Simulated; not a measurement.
# Mn2Ca2Ge2O2, PBE: a self-consistent calculation at fixed positions

Program: an electronic-structure code (development build), plane waves with its own PAW datasets. The cell is a known structure type with other elements put in, then strained and with its atoms displaced. It was generated, and needn't be a real material.

## Input

Lengths are in Å, energies in eV and positions fractional. Keys for the starting density, mixing and convergence are left out.

```yaml
crystal:
  lattice:
    - [1.841315, 3.189455, 0.00088]
    - [-1.845674, 3.191972, 0.002519]
    - [-0.004958, 0.005938, 11.144886]
  atoms:
    - { symbol: Mn, position: [0.011888, 0.991309, 0.442559] }
    - { symbol: Mn, position: [0.98658, 0.998684, 0.946798] }
    - { symbol: Ca, position: [0.360313, 0.320281, 0.714504] }
    - { symbol: Ca, position: [0.669076, 0.655197, 0.20643] }
    - { symbol: Ge, position: [0.64384, 0.656969, 0.523512] }
    - { symbol: Ge, position: [0.312891, 0.360404, 0.029682] }
    - { symbol: O, position: [0.981882, 0.026279, 0.271373] }
    - { symbol: O, position: [0.949224, 0.046489, 0.775434] }
kpoints:
  mp_grid: { grid: [6, 6, 2], shift: [0.0, 0.5, 0.0] }
magnetization:
  spin_polarized: false
scf:
  occupations: { method: fermi_dirac, width: 0.0145 }
  lower_state_search: "off"
hamiltonian:
  pseudopotentials: { kind: paw }
  xc: pbe
basis:
  ecutwfc: 420
```

## Result

- Free energy: -21158.2669 eV per cell, -2644.7834 eV per atom (its zero depends on the PAW datasets)
- Energy extrapolated to zero smearing: -21158.2620 eV per cell
- Valence electrons: 90
- k-points at the start of the run: 36
- Spin: not polarised

Electrons near each atom are the smooth valence density's integral over a sphere (radii in Å: Mn 1.40, Ca 1.40, Ge 1.40, O 0.95). The spheres may overlap, only waves up to 11 Å⁻¹ are summed, and the values aren't ionic charges.

| Atom | Electrons |
|---|---|
| Mn 1 | 14.86 |
| Mn 2 | 14.83 |
| Ca 3 | 8.81 |
| Ca 4 | 8.71 |
| Ge 5 | 13.35 |
| Ge 6 | 13.36 |
| O 7 | 5.66 |
| O 8 | 5.69 |

Long-wave Fourier components of the smooth valence density, as its integral over the cell times exp(-iG·r), in electrons:

| h k l | d, Å | Re | Im |
|---|---|---|---|
| 0 0 1 | 11.145 | 0.66 | -0.79 |
| 0 0 2 | 5.572 | 18.9 | 4.34 |
| 0 0 3 | 3.715 | -0.89 | -2.10 |
| 0 1 0 | 3.194 | 12.8 | -1.26 |
| 1 1 0 | 3.191 | 17.9 | 0.11 |
| 1 0 0 | 3.191 | 13.8 | 1.34 |
| 0 1 1 | 3.072 | 6.93 | -12.9 |
| 0 1 -1 | 3.070 | -8.82 | -14.3 |
| 1 1 1 | 3.068 | -9.32 | 16.6 |
| 1 0 -1 | 3.067 | -2.42 | -10.9 |
| 1 0 1 | 3.067 | 7.47 | -13.9 |
| 1 1 -1 | 3.067 | 6.46 | 16.2 |
| 0 0 4 | 2.786 | 31.3 | 12.1 |
| 0 1 2 | 2.773 | 1.41 | 24.7 |

This state isn't known to be the ground state.
